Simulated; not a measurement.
# Ag4Yb2, PBE +U: a self-consistent calculation at fixed positions

Program: an electronic-structure code (development build), plane waves with its own PAW datasets. The cell is strained, with displaced atoms. It was generated, and needn't be a real material.

## Input

Lengths are in Å, energies in eV and positions fractional. Keys for the starting density, mixing and convergence are left out.

```yaml
crystal:
  lattice:
    - [-2.380647, 3.659965, 4.132692]
    - [4.717273, -0.054698, 0.02304]
    - [2.296288, 3.621583, -4.147065]
  atoms:
    - { symbol: Ag, position: [0.268011, 0.18783, 0.904282] }
    - { symbol: Ag, position: [0.622799, 0.186491, 0.293611] }
    - { symbol: Ag, position: [0.801018, 0.800441, 0.126974] }
    - { symbol: Ag, position: [0.378566, 0.829948, 0.724411] }
    - { symbol: Yb, position: [0.880816, 0.635072, 0.582754], spin: 1.0 }
    - { symbol: Yb, position: [0.134025, 0.351017, 0.369643], spin: 1.0 }
kpoints:
  mp_grid: { grid: [4, 5, 4], shift: [0.0, 0.0, 0.0] }
magnetization:
  spin_polarized: true
scf:
  occupations: { method: gaussian, width: 0.0309 }
hamiltonian:
  pseudopotentials: { kind: paw }
  xc: pbe
  hubbard:
    projectors: all-electron-ortho-atomic
    sites: [{ species: Yb, l: f, u_eff: 2.29 }]
basis:
  ecutwfc: 420
```

## Result

- Free energy: -57950.8460 eV per cell, -9658.4743 eV per atom (its zero depends on the PAW datasets)
- Energy extrapolated to zero smearing: -57950.8449 eV per cell
- Valence electrons: 124
- k-points at the start of the run: 42
- Spin: collinear, with every site's spin moment under 0.01 μB

Electrons near each atom are the smooth valence density's integral over a sphere (radii in Å: Ag 1.40, Yb 1.40). The spheres may overlap, only waves up to 11 Å⁻¹ are summed, and the values aren't ionic charges.

| Atom | Electrons |
|---|---|
| Ag 1 | 18.10 |
| Ag 2 | 18.19 |
| Ag 3 | 18.19 |
| Ag 4 | 18.13 |
| Yb 5 | 22.25 |
| Yb 6 | 22.13 |

Long-wave Fourier components of the smooth valence density, as its integral over the cell times exp(-iG·r), in electrons:

| h k l | d, Å | Re | Im |
|---|---|---|---|
| 0 0 1 | 5.484 | -14.3 | -7.00 |
| 1 0 0 | 5.464 | 8.71 | -2.02 |
| 1 0 -1 | 4.151 | -36.9 | 1.99 |
| 0 1 0 | 4.118 | -0.33 | -1.35 |
| 1 -1 -1 | 4.084 | 7.30 | 5.40 |
| 1 -1 0 | 4.001 | 4.42 | -9.03 |
| 0 1 1 | 3.917 | -2.62 | 1.58 |
| 1 0 1 | 3.640 | 7.46 | -11.6 |
| 0 1 -1 | 2.896 | 42.2 | -4.40 |
| 2 -1 -1 | 2.866 | -42.9 | 16.2 |
| 1 1 0 | 2.857 | -45.6 | 3.55 |
| 1 -1 -2 | 2.840 | 44.1 | -9.21 |
| 1 -1 1 | 2.758 | 33.2 | -6.34 |
| 2 -1 0 | 2.742 | 42.9 | -0.94 |

This state isn't known to be the ground state.
